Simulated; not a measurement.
# FeO3Ba, r2SCAN: a self-consistent calculation at fixed positions

Program: an electronic-structure code (development build), plane waves with its own PAW datasets. The cell matches entry 4124844 of the Crystallography Open Database, at 1.004 times its volume per atom.

## Input

Lengths are in Å, energies in eV and positions fractional. Keys for the starting density, mixing and convergence are left out.

```yaml
crystal:
  lattice:
    - [4.02607692, 0.0, 0.0]
    - [0.0, 4.02607692, 0.0]
    - [0.0, 0.0, 4.02607692]
  atoms:
    - { symbol: Fe, position: [0.5, 0.5, 0.5] }
    - { symbol: O, position: [0.5, 0.5, 0.0] }
    - { symbol: O, position: [0.0, 0.5, 0.5] }
    - { symbol: O, position: [0.5, 0.0, 0.5] }
    - { symbol: Ba, position: [0.0, 0.0, 0.0] }
kpoints:
  mp_grid: { grid: [5, 5, 5], shift: [0.5, 0.5, 0.5] }
magnetization:
  spin_polarized: false
scf:
  occupations: { method: fermi_dirac }
  lower_state_search: "off"
hamiltonian:
  pseudopotentials: { kind: paw }
  xc: r2scan
basis:
  ecutwfc: 500
```

## Result

- Free energy: -12157.2131 eV per cell, -2431.4426 eV per atom (its zero depends on the PAW datasets)
- Energy extrapolated to zero smearing: -12157.0991 eV per cell
- Valence electrons: 44
- k-points at the start of the run: 10
- Spin: not polarised

Electrons near each atom are the smooth valence density's integral over a sphere (radii in Å: Fe 1.40, O 0.95, Ba 1.40). The spheres may overlap, only waves up to 11 Å⁻¹ are summed, and the values aren't ionic charges.

| Atom | Electrons |
|---|---|
| Fe 1 | 15.95 |
| O 2 | 5.61 |
| O 3 | 5.61 |
| O 4 | 5.61 |
| Ba 5 | 7.38 |

Long-wave Fourier components of the smooth valence density, as its integral over the cell times exp(-iG·r), in electrons:

| h k l | d, Å | Re | Im |
|---|---|---|---|
| 0 0 1 | 4.026 | -12.7 | 0.00 |
| 0 1 0 | 4.026 | -12.7 | 0.00 |
| 1 0 0 | 4.026 | -12.7 | 0.00 |
| 0 1 1 | 2.847 | 9.62 | 0.00 |
| 0 1 -1 | 2.847 | 9.62 | 0.00 |
| 1 0 1 | 2.847 | 9.62 | 0.00 |
| 1 0 -1 | 2.847 | 9.62 | 0.00 |
| 1 1 0 | 2.847 | 9.62 | 0.00 |
| 1 -1 0 | 2.847 | 9.62 | 0.00 |
| 1 1 1 | 2.325 | 3.16 | 0.00 |
| 1 1 -1 | 2.325 | 3.16 | 0.00 |
| 1 -1 1 | 2.325 | 3.16 | 0.00 |
| 1 -1 -1 | 2.325 | 3.16 | 0.00 |
| 0 0 2 | 2.013 | 18.4 | 0.00 |

This state isn't known to be the ground state.
